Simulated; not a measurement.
# Eu2Cl4, PBE: a self-consistent calculation at fixed positions

Program: an electronic-structure code (development build), plane waves with its own PAW datasets. The cell is a known structure type with other elements put in, at an estimated volume. It was generated, and needn't be a real material.

## Input

Lengths are in Å, energies in eV and positions fractional. Keys for the starting density, mixing and convergence are left out.

```yaml
crystal:
  lattice:
    - [3.47276127, 3.47276127, 0.0]
    - [-3.47276127, 3.47276127, 0.0]
    - [0.0, 0.0, 6.94552254]
  atoms:
    - { symbol: Eu, position: [0.0, 0.0, 0.0], spin: 7.0 }
    - { symbol: Eu, position: [0.5, 0.5, 0.5], spin: 7.0 }
    - { symbol: Cl, position: [0.5, 0.0, 0.25] }
    - { symbol: Cl, position: [0.0, 0.5, 0.75] }
    - { symbol: Cl, position: [0.5, 0.0, 0.75] }
    - { symbol: Cl, position: [0.0, 0.5, 0.25] }
kpoints:
  mp_grid: { grid: [4, 4, 3], shift: [0.0, 0.0, 0.0] }
magnetization:
  spin_polarized: true
scf:
  occupations: { method: fermi_dirac }
hamiltonian:
  pseudopotentials: { kind: paw }
  xc: pbe
basis:
  ecutwfc: 420
```

## Result

- Free energy: -21865.2682 eV per cell, -3644.2114 eV per atom (its zero depends on the PAW datasets)
- Energy extrapolated to zero smearing: -21865.2665 eV per cell
- Valence electrons: 62
- k-points at the start of the run: 12
- Spin: collinear
- Total spin moment of the cell: about 14.0 μB

Electrons near each atom are the smooth valence density's integral over a sphere (radii in Å: Eu 1.40, Cl 1.28). The spheres may overlap, only waves up to 11 Å⁻¹ are summed, and the values aren't ionic charges. The spin moments are the program's own, from other spheres that don't overlap.

| Atom | Electrons | Spin moment, μB |
|---|---|---|
| Eu 1 | 14.78 | 6.88 |
| Eu 2 | 14.78 | 6.88 |
| Cl 3 | 6.26 | -0.01 |
| Cl 4 | 6.26 | -0.01 |
| Cl 5 | 6.26 | -0.01 |
| Cl 6 | 6.26 | -0.01 |

Long-wave Fourier components of the smooth valence density, as the integral over the cell of the density times exp(-iG·r), in electrons:

| h k l | d, Å | Re | Im |
|---|---|---|---|
| 0 1 1 | 4.010 | 24.0 | 0.00 |
| 0 1 -1 | 4.010 | 24.0 | 0.00 |
| 1 0 1 | 4.010 | 24.0 | 0.00 |
| 1 0 -1 | 4.010 | 24.0 | 0.00 |
| 1 1 0 | 3.473 | 4.87 | 0.00 |
| 1 -1 0 | 3.473 | 4.87 | 0.00 |
| 0 0 2 | 3.473 | 4.87 | 0.00 |
| 0 2 0 | 2.456 | 26.1 | 0.00 |
| 1 1 2 | 2.456 | 26.1 | 0.00 |
| 1 1 -2 | 2.456 | 26.1 | 0.00 |
| 1 -1 2 | 2.456 | 26.1 | 0.00 |
| 1 -1 -2 | 2.456 | 26.1 | 0.00 |
| 2 0 0 | 2.456 | 26.1 | 0.00 |
| 1 2 1 | 2.094 | 13.1 | 0.00 |

This state isn't known to be the ground state.
